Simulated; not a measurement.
# Nb2Ge2Sm2, PBE: a self-consistent calculation at fixed positions

Program: an electronic-structure code (development build), plane waves with its own PAW datasets. The cell is a known structure type with other elements put in, then strained and with its atoms displaced. It was generated, and needn't be a real material.

## Input

Lengths are in Å, energies in eV and positions fractional. Keys for the starting density, mixing and convergence are left out.

```yaml
crystal:
  lattice:
    - [-0.093128, 4.01861, 0.102835]
    - [3.98906, -0.093128, -0.105895]
    - [2.14919, 1.767332, -7.56718]
  atoms:
    - { symbol: Nb, position: [0.506243, 0.007121, 0.005298] }
    - { symbol: Nb, position: [0.989149, 0.500674, 0.009068] }
    - { symbol: Ge, position: [0.129155, 0.132022, 0.729094] }
    - { symbol: Ge, position: [0.88184, 0.866698, 0.271242] }
    - { symbol: Sm, position: [0.318744, 0.316306, 0.348394] }
    - { symbol: Sm, position: [0.672242, 0.667467, 0.643765] }
kpoints:
  mp_grid: { grid: [5, 5, 3], shift: [0.0, 0.5, 0.5] }
magnetization:
  spin_polarized: false
scf:
  occupations: { method: fermi_dirac }
  lower_state_search: "off"
hamiltonian:
  pseudopotentials: { kind: paw }
  xc: pbe
basis:
  ecutwfc: 420
```

## Result

- Free energy: -34177.2568 eV per cell, -5696.2095 eV per atom (its zero depends on the PAW datasets)
- Energy extrapolated to zero smearing: -34176.5267 eV per cell
- Valence electrons: 86
- k-points at the start of the run: 38
- Spin: not polarised

Electrons near each atom are the smooth valence density's integral over a sphere (radii in Å: Nb 1.40, Ge 1.40, Sm 1.40). The spheres may overlap, only waves up to 11 Å⁻¹ are summed, and the values aren't ionic charges.

| Atom | Electrons |
|---|---|
| Nb 1 | 11.39 |
| Nb 2 | 11.42 |
| Ge 3 | 13.19 |
| Ge 4 | 13.29 |
| Sm 5 | 13.87 |
| Sm 6 | 13.83 |

Long-wave Fourier components of the smooth valence density, as its integral over the cell times exp(-iG·r), in electrons:

| h k l | d, Å | Re | Im |
|---|---|---|---|
| 0 0 1 | 7.551 | 2.65 | -1.47 |
| 1 0 0 | 3.926 | 6.19 | 0.12 |
| 0 1 1 | 3.900 | 4.70 | -0.83 |
| 1 0 1 | 3.830 | 3.54 | -0.25 |
| 0 1 0 | 3.802 | 5.11 | -0.79 |
| 0 0 2 | 3.775 | -10.3 | -1.79 |
| 1 0 -1 | 3.216 | 2.09 | 1.58 |
| 0 1 2 | 3.204 | 0.94 | 1.85 |
| 1 0 2 | 3.064 | 0.19 | 2.43 |
| 0 1 -1 | 3.048 | 1.13 | -0.07 |
| 1 -1 0 | 2.891 | 22.6 | -1.61 |
| 1 -1 -1 | 2.768 | -23.3 | -0.52 |
| 1 1 1 | 2.765 | 21.9 | 1.73 |
| 1 -1 1 | 2.636 | -23.8 | 0.19 |

This state isn't known to be the ground state.
